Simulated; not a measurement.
# Nb4P4S4, r2SCAN: a self-consistent calculation at fixed positions

Program: an electronic-structure code (development build), plane waves with its own PAW datasets. The cell is a crystal's, with a point defect. It was generated, and needn't be a real material.

## Input

Lengths are in Å, energies in eV and positions fractional. Keys for the starting density, mixing and convergence are left out.

```yaml
crystal:
  lattice:
    - [-0.087871, 0.014357, 4.704363]
    - [6.666043, 0.005275, -0.127873]
    - [1.715003, 6.047149, -2.366101]
  atoms:
    - { symbol: Nb, position: [0.636256, 0.434823, 0.259357] }
    - { symbol: Nb, position: [0.641745, 0.937352, 0.231702] }
    - { symbol: Nb, position: [0.379015, 0.070429, 0.749229] }
    - { symbol: Nb, position: [0.373379, 0.5676, 0.755274] }
    - { symbol: P, position: [0.237593, 0.244162, 0.990241] }
    - { symbol: P, position: [0.218747, 0.749242, 0.001595] }
    - { symbol: S, position: [0.802953, 0.259379, 0.999623] }
    - { symbol: P, position: [0.75711, 0.734055, 0.993738] }
    - { symbol: S, position: [0.202594, 0.388524, 0.410331] }
    - { symbol: S, position: [0.233756, 0.885257, 0.434659] }
    - { symbol: S, position: [0.791036, 0.113703, 0.584974] }
    - { symbol: P, position: [0.780451, 0.598309, 0.578065] }
kpoints:
  mp_grid: { grid: [4, 3, 3], shift: [0.5, 0.5, 0.0] }
magnetization:
  spin_polarized: false
scf:
  occupations: { method: cold, width: 0.0373 }
  lower_state_search: "off"
hamiltonian:
  pseudopotentials: { kind: paw }
  xc: r2scan
basis:
  ecutwfc: 500
```

## Result

- Free energy: -24923.6308 eV per cell, -2076.9692 eV per atom (its zero depends on the PAW datasets)
- Energy extrapolated to zero smearing: -24923.6309 eV per cell
- Valence electrons: 96
- k-points at the start of the run: 18
- Spin: not polarised

Electrons near each atom are the smooth valence density's integral over a sphere (radii in Å: Nb 1.40, P 1.39, S 1.32). The spheres may overlap, only waves up to 11 Å⁻¹ are summed, and the values aren't ionic charges.

| Atom | Electrons |
|---|---|
| Nb 1 | 11.49 |
| Nb 2 | 11.39 |
| Nb 3 | 11.45 |
| Nb 4 | 11.56 |
| P 5 | 5.10 |
| P 6 | 4.94 |
| S 7 | 5.69 |
| P 8 | 5.13 |
| S 9 | 5.52 |
| S 10 | 5.48 |
| S 11 | 5.50 |
| P 12 | 4.68 |

Long-wave Fourier components of the smooth valence density, as the integral over the cell of the density times exp(-iG·r), in electrons:

| h k l | d, Å | Re | Im |
|---|---|---|---|
| 0 1 0 | 6.421 | -0.18 | -2.11 |
| 0 0 1 | 6.053 | 1.06 | 0.23 |
| 0 1 1 | 5.142 | 0.51 | 1.11 |
| 1 0 0 | 4.392 | -19.8 | 1.02 |
| 1 0 -1 | 4.374 | -21.2 | 3.18 |
| 0 1 -1 | 3.914 | -0.10 | -0.37 |
| 1 -1 -1 | 3.859 | 0.05 | 1.45 |
| 1 1 0 | 3.733 | 1.20 | -0.85 |
| 1 -1 0 | 3.526 | -1.74 | 1.42 |
| 1 1 -1 | 3.412 | -0.86 | -0.52 |
| 0 2 1 | 3.213 | 16.5 | -1.70 |
| 0 2 0 | 3.210 | 12.6 | 0.00 |
| 0 1 2 | 3.072 | 1.01 | -4.01 |
| 1 0 1 | 3.071 | 14.6 | 0.62 |

This state isn't known to be the ground state.
